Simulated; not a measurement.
# CeB6, PBE: a self-consistent calculation at fixed positions

Program: an electronic-structure code (development build), plane waves with its own PAW datasets. The cell matches entry 5910033 of the Crystallography Open Database, at 1.015 times its volume per atom.

## Input

Lengths are in Å, energies in eV and positions fractional. Keys for the starting density, mixing and convergence are left out.

```yaml
crystal:
  lattice:
    - [4.149614, 0.0, 0.0]
    - [0.0, 4.149614, 0.0]
    - [0.0, 0.0, 4.149614]
  atoms:
    - { symbol: Ce, position: [0.0, 0.0, 0.0] }
    - { symbol: B, position: [0.5, 0.5, 0.207] }
    - { symbol: B, position: [0.5, 0.5, 0.793] }
    - { symbol: B, position: [0.207, 0.5, 0.5] }
    - { symbol: B, position: [0.793, 0.5, 0.5] }
    - { symbol: B, position: [0.5, 0.207, 0.5] }
    - { symbol: B, position: [0.5, 0.793, 0.5] }
kpoints:
  mp_grid: { grid: [4, 4, 4], shift: [0.5, 0.5, 0.5] }
magnetization:
  spin_polarized: false
scf:
  occupations: { method: fermi_dirac }
  lower_state_search: "off"
hamiltonian:
  pseudopotentials: { kind: paw }
  xc: pbe
basis:
  ecutwfc: 420
```

## Result

- Free energy: -7514.5419 eV per cell, -1073.5060 eV per atom (its zero depends on the PAW datasets)
- Energy extrapolated to zero smearing: -7514.4250 eV per cell
- Valence electrons: 30
- k-points at the start of the run: 4
- Spin: not polarised

Electrons near each atom are the smooth valence density's integral over a sphere (radii in Å: Ce 1.40, B 1.15). The spheres may overlap, only waves up to 11 Å⁻¹ are summed, and the values aren't ionic charges.

| Atom | Electrons |
|---|---|
| Ce 1 | 9.28 |
| B 2 | 3.65 |
| B 3 | 3.65 |
| B 4 | 3.65 |
| B 5 | 3.65 |
| B 6 | 3.65 |
| B 7 | 3.65 |

Long-wave Fourier components of the smooth valence density, as its integral over the cell times exp(-iG·r), in electrons:

| h k l | d, Å | Re | Im |
|---|---|---|---|
| 0 0 1 | 4.150 | -0.10 | 0.00 |
| 0 1 0 | 4.150 | -0.10 | 0.00 |
| 1 0 0 | 4.150 | -0.10 | 0.00 |
| 0 1 1 | 2.934 | 5.67 | 0.00 |
| 0 1 -1 | 2.934 | 5.67 | 0.00 |
| 1 0 1 | 2.934 | 5.67 | 0.00 |
| 1 0 -1 | 2.934 | 5.67 | 0.00 |
| 1 1 0 | 2.934 | 5.67 | 0.00 |
| 1 -1 0 | 2.934 | 5.67 | 0.00 |
| 1 1 1 | 2.396 | 4.40 | 0.00 |
| 1 1 -1 | 2.396 | 4.40 | 0.00 |
| 1 -1 1 | 2.396 | 4.40 | 0.00 |
| 1 -1 -1 | 2.396 | 4.40 | 0.00 |
| 0 0 2 | 2.075 | 3.26 | 0.00 |

This state isn't known to be the ground state.
